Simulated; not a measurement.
# O, r2SCAN: a self-consistent calculation at fixed positions

Program: an electronic-structure code (development build), plane waves with its own PAW datasets. The system is an isolated atom, molecule or cluster in a periodic box.

## Input

Lengths are in Å, energies in eV and positions fractional. Keys for the starting density, mixing and convergence are left out.

```yaml
crystal:
  lattice:
    - [10.575764, 0.0, 0.0]
    - [0.0, 10.563566, 0.0]
    - [0.0, 0.0, 10.784931]
  atoms:
    - { symbol: O, position: [0.962719, 0.776572, 0.241925] }
kpoints:
  mp_grid: { grid: [1, 1, 1], shift: [0.0, 0.0, 0.0] }
magnetization:
  spin_polarized: false
scf:
  occupations: { method: fermi_dirac, width: 0.0613 }
  lower_state_search: "off"
hamiltonian:
  pseudopotentials: { kind: paw }
  xc: r2scan
basis:
  ecutwfc: 500
```

## Result

- Free energy: -560.4964 eV per cell, -560.4964 eV per atom (its zero depends on the PAW datasets)
- Energy extrapolated to zero smearing: -560.3794 eV per cell
- Valence electrons: 6
- k-points at the start of the run: 1
- Spin: not polarised

Electrons near each atom are the smooth valence density's integral over a sphere (radii in Å: O 0.95). The spheres may overlap, only waves up to 11 Å⁻¹ are summed, and the values aren't ionic charges.

| Atom | Electrons |
|---|---|
| O 1 | 5.02 |

Long-wave Fourier components of the smooth valence density, as its integral over the cell times exp(-iG·r), in electrons:

| h k l | d, Å | Re | Im |
|---|---|---|---|
| 0 0 1 | 10.785 | 0.29 | -5.81 |
| 1 0 0 | 10.576 | 5.66 | 1.35 |
| 0 1 0 | 10.564 | 0.97 | 5.73 |
| 1 0 1 | 7.551 | 1.59 | -5.42 |
| 1 0 -1 | 7.551 | -1.03 | 5.55 |
| 0 1 1 | 7.547 | 5.60 | -0.66 |
| 0 1 -1 | 7.547 | -5.51 | 1.22 |
| 1 1 0 | 7.474 | -0.38 | 5.62 |
| 1 -1 0 | 7.474 | 2.20 | -5.19 |
| 1 1 1 | 6.143 | 5.44 | 0.65 |
| 1 1 -1 | 6.143 | -5.47 | -0.09 |
| 1 -1 1 | 6.143 | -4.92 | -2.39 |
| 1 -1 -1 | 6.143 | 5.14 | 1.88 |
| 0 0 2 | 5.393 | -5.30 | -0.54 |

This state isn't known to be the ground state.
